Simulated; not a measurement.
# La2NiO4, r2SCAN +U: a self-consistent calculation at fixed positions

Program: an electronic-structure code (development build), plane waves with its own PAW datasets. The cell matches entry 1533571 of the Crystallography Open Database, at 0.988 times its volume per atom.

## Input

Lengths are in Å, energies in eV and positions fractional. Keys for the starting density, mixing and convergence are left out.

```yaml
crystal:
  lattice:
    - [-1.93432402, 1.93432402, 6.35075581]
    - [1.93432402, -1.93432402, 6.35075581]
    - [1.93432402, 1.93432402, -6.35075581]
  atoms:
    - { symbol: La, position: [0.3618, 0.3618, 0.0] }
    - { symbol: La, position: [0.6382, 0.6382, 0.0] }
    - { symbol: Ni, position: [0.0, 0.0, 0.0] }
    - { symbol: O, position: [0.5, 0.0, 0.5] }
    - { symbol: O, position: [0.0, 0.5, 0.5] }
    - { symbol: O, position: [0.175, 0.175, 0.0] }
    - { symbol: O, position: [0.825, 0.825, 0.0] }
kpoints:
  mp_grid: { grid: [5, 5, 7], shift: [0.0, 0.0, 0.5] }
magnetization:
  spin_polarized: true
scf:
  occupations: { method: fermi_dirac, width: 0.0921 }
hamiltonian:
  pseudopotentials: { kind: paw }
  xc: r2scan
  hubbard:
    projectors: all-electron-ortho-atomic
    sites:
      - { species: Ni, l: d, u_eff: 6.93 }
      - { species: O, l: p, u_eff: 5.69 }
total_charge: 1
basis:
  ecutwfc: 500
```

## Result

- Free energy: -20660.3578 eV per cell, -2951.4797 eV per atom (its zero depends on the PAW datasets)
- Energy extrapolated to zero smearing: -20660.3425 eV per cell
- Valence electrons: 63
- k-points at the start of the run: 54
- Spin: collinear
- Total spin moment of the cell: about 1.0 μB

Electrons near each atom are the smooth valence density's integral over a sphere (radii in Å: La 1.40, Ni 1.38, O 0.95). The spheres may overlap, only waves up to 11 Å⁻¹ are summed, and the values aren't ionic charges. The spin moments are the program's own, from other spheres that don't overlap.

| Atom | Electrons | Spin moment, μB |
|---|---|---|
| La 1 | 7.99 | 0.01 |
| La 2 | 7.99 | 0.01 |
| Ni 3 | 17.91 | 1.59 |
| O 4 | 5.79 | -0.20 |
| O 5 | 5.79 | -0.20 |
| O 6 | 5.68 | -0.17 |
| O 7 | 5.68 | -0.17 |

Long-wave Fourier components of the smooth valence density, as its integral over the cell times exp(-iG·r), in electrons:

| h k l | d, Å | Re | Im |
|---|---|---|---|
| 1 1 -1 | 6.351 | 18.5 | 0.00 |
| 0 1 0 | 3.701 | 12.2 | 0.00 |
| 0 1 -1 | 3.701 | 12.2 | 0.00 |
| 1 0 0 | 3.701 | 12.2 | 0.00 |
| 1 0 -1 | 3.701 | 12.2 | 0.00 |
| 2 2 -2 | 3.175 | 12.0 | 0.00 |
| 1 2 -2 | 2.856 | 10.5 | 0.00 |
| 1 2 -1 | 2.856 | 10.5 | 0.00 |
| 2 1 -2 | 2.856 | 10.5 | 0.00 |
| 2 1 -1 | 2.856 | 10.5 | 0.00 |
| 0 0 1 | 2.736 | 19.6 | 0.00 |
| 1 -1 0 | 2.736 | 19.6 | 0.00 |
| 0 2 -1 | 2.512 | -1.53 | 0.00 |
| 1 1 0 | 2.512 | -1.53 | 0.00 |

This state isn't known to be the ground state.
